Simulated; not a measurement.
# AgCd2, PBE with spin-orbit coupling: a self-consistent calculation at fixed positions

Program: an electronic-structure code (development build), plane waves with its own PAW datasets. The cell is a crystal's, with a point defect. It was generated, and needn't be a real material.

## Input

Lengths are in Å, energies in eV and positions fractional. Keys for the starting density, mixing and convergence are left out.

```yaml
crystal:
  lattice:
    - [0.006663, 3.249799, 3.265711]
    - [3.322089, -0.03978, 3.312153]
    - [3.24998, 3.224133, 0.032329]
  atoms:
    - { symbol: Ag, position: [0.972948, 0.957026, 0.015022] }
    - { symbol: Cd, position: [0.212022, 0.280559, 0.277704] }
    - { symbol: Cd, position: [0.795249, 0.781644, 0.708094] }
kpoints:
  mp_grid: { grid: [5, 5, 5], shift: [0.5, 0.0, 0.5] }
magnetization:
  noncollinear: true
  spin_orbit: true
scf:
  occupations: { method: gaussian, width: 0.1539 }
hamiltonian:
  pseudopotentials: { kind: paw_fr }
  xc: pbe
basis:
  ecutwfc: 420
```

## Result

- Free energy: -24106.5840 eV per cell, -8035.5280 eV per atom (its zero depends on the PAW datasets)
- Energy extrapolated to zero smearing: -24106.5776 eV per cell
- Valence electrons: 59
- k-points at the start of the run: 63
- Spin: spinor wavefunctions, with every site's spin moment under 0.01 μB

Electrons near each atom are the smooth valence density's integral over a sphere (radii in Å: Ag 1.40, Cd 1.40). The spheres may overlap, only waves up to 11 Å⁻¹ are summed, and the values aren't ionic charges.

| Atom | Electrons |
|---|---|
| Ag 1 | 18.23 |
| Cd 2 | 18.75 |
| Cd 3 | 18.80 |

Long-wave Fourier components of the smooth valence density, as its integral over the cell times exp(-iG·r), in electrons:

| h k l | d, Å | Re | Im |
|---|---|---|---|
| 0 1 0 | 3.837 | 14.2 | 3.91 |
| 1 1 1 | 3.776 | 12.2 | 5.20 |
| 1 0 0 | 3.766 | 22.2 | 2.28 |
| 0 0 1 | 3.727 | 7.71 | -1.66 |
| 0 1 1 | 3.281 | -14.2 | 6.53 |
| 1 1 0 | 3.272 | -14.6 | 11.7 |
| 1 0 1 | 3.256 | -15.0 | 0.40 |
| 1 2 1 | 2.345 | 28.7 | -2.09 |
| 1 -1 0 | 2.335 | 30.9 | 2.62 |
| 0 1 -1 | 2.313 | 29.8 | -1.48 |
| 2 1 1 | 2.304 | 28.8 | 0.87 |
| 1 0 -1 | 2.290 | 28.5 | 1.29 |
| 1 1 2 | 2.289 | 30.5 | -0.28 |
| 0 2 1 | 2.002 | 11.2 | 2.29 |

This state isn't known to be the ground state.
